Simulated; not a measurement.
# Au2Sb4La, r2SCAN: a self-consistent calculation at fixed positions

Program: an electronic-structure code (development build), plane waves with its own PAW datasets. The cell is a crystal's, with a point defect. It was generated, and needn't be a real material.

## Input

Lengths are in Å, energies in eV and positions fractional. Keys for the starting density, mixing and convergence are left out.

```yaml
crystal:
  lattice:
    - [4.48514, -0.001317, -0.02225]
    - [-0.001317, 4.517834, -0.000539]
    - [-0.052324, -0.001268, 10.526569]
  atoms:
    - { symbol: Au, position: [0.793252, 0.23304, 0.001733] }
    - { symbol: Au, position: [0.243302, 0.795741, 0.035523] }
    - { symbol: Sb, position: [0.2922, 0.24057, 0.142594] }
    - { symbol: Sb, position: [0.781769, 0.728767, 0.885388] }
    - { symbol: La, position: [0.721014, 0.737975, 0.243295] }
    - { symbol: Sb, position: [0.794744, 0.285806, 0.489187] }
    - { symbol: Sb, position: [0.246264, 0.72972, 0.5229] }
kpoints:
  mp_grid: { grid: [4, 4, 2], shift: [0.5, 0.5, 0.0] }
magnetization:
  spin_polarized: false
scf:
  occupations: { method: fermi_dirac }
  lower_state_search: "off"
hamiltonian:
  pseudopotentials: { kind: paw }
  xc: r2scan
basis:
  ecutwfc: 500
```

## Result

- Free energy: -58588.5490 eV per cell, -8369.7927 eV per atom (its zero depends on the PAW datasets)
- Energy extrapolated to zero smearing: -58588.4931 eV per cell
- Valence electrons: 109
- k-points at the start of the run: 16
- Spin: not polarised

Electrons near each atom are the smooth valence density's integral over a sphere (radii in Å: Au 1.40, Sb 1.40, La 1.40). The spheres may overlap, only waves up to 11 Å⁻¹ are summed, and the values aren't ionic charges.

| Atom | Electrons |
|---|---|
| Au 1 | 18.14 |
| Au 2 | 18.27 |
| Sb 3 | 13.51 |
| Sb 4 | 13.22 |
| La 5 | 8.21 |
| Sb 6 | 13.02 |
| Sb 7 | 12.95 |

Long-wave Fourier components of the smooth valence density, as its integral over the cell times exp(-iG·r), in electrons:

| h k l | d, Å | Re | Im |
|---|---|---|---|
| 0 0 1 | 10.526 | 27.6 | -14.8 |
| 0 0 2 | 5.263 | 45.8 | -9.53 |
| 0 1 0 | 4.518 | 0.51 | 6.11 |
| 1 0 0 | 4.485 | 6.13 | 5.69 |
| 0 1 -1 | 4.152 | 17.8 | 2.63 |
| 0 1 1 | 4.151 | -0.36 | -1.27 |
| 1 0 -1 | 4.141 | 11.1 | -2.53 |
| 1 0 1 | 4.111 | -9.22 | 6.38 |
| 0 0 3 | 3.509 | -10.3 | 2.26 |
| 1 0 -2 | 3.430 | 36.4 | -5.16 |
| 0 1 -2 | 3.429 | 10.9 | 0.27 |
| 0 1 2 | 3.428 | -8.07 | -6.60 |
| 1 0 2 | 3.397 | -18.9 | 3.91 |
| 1 -1 0 | 3.184 | -19.8 | -3.55 |

This state isn't known to be the ground state.
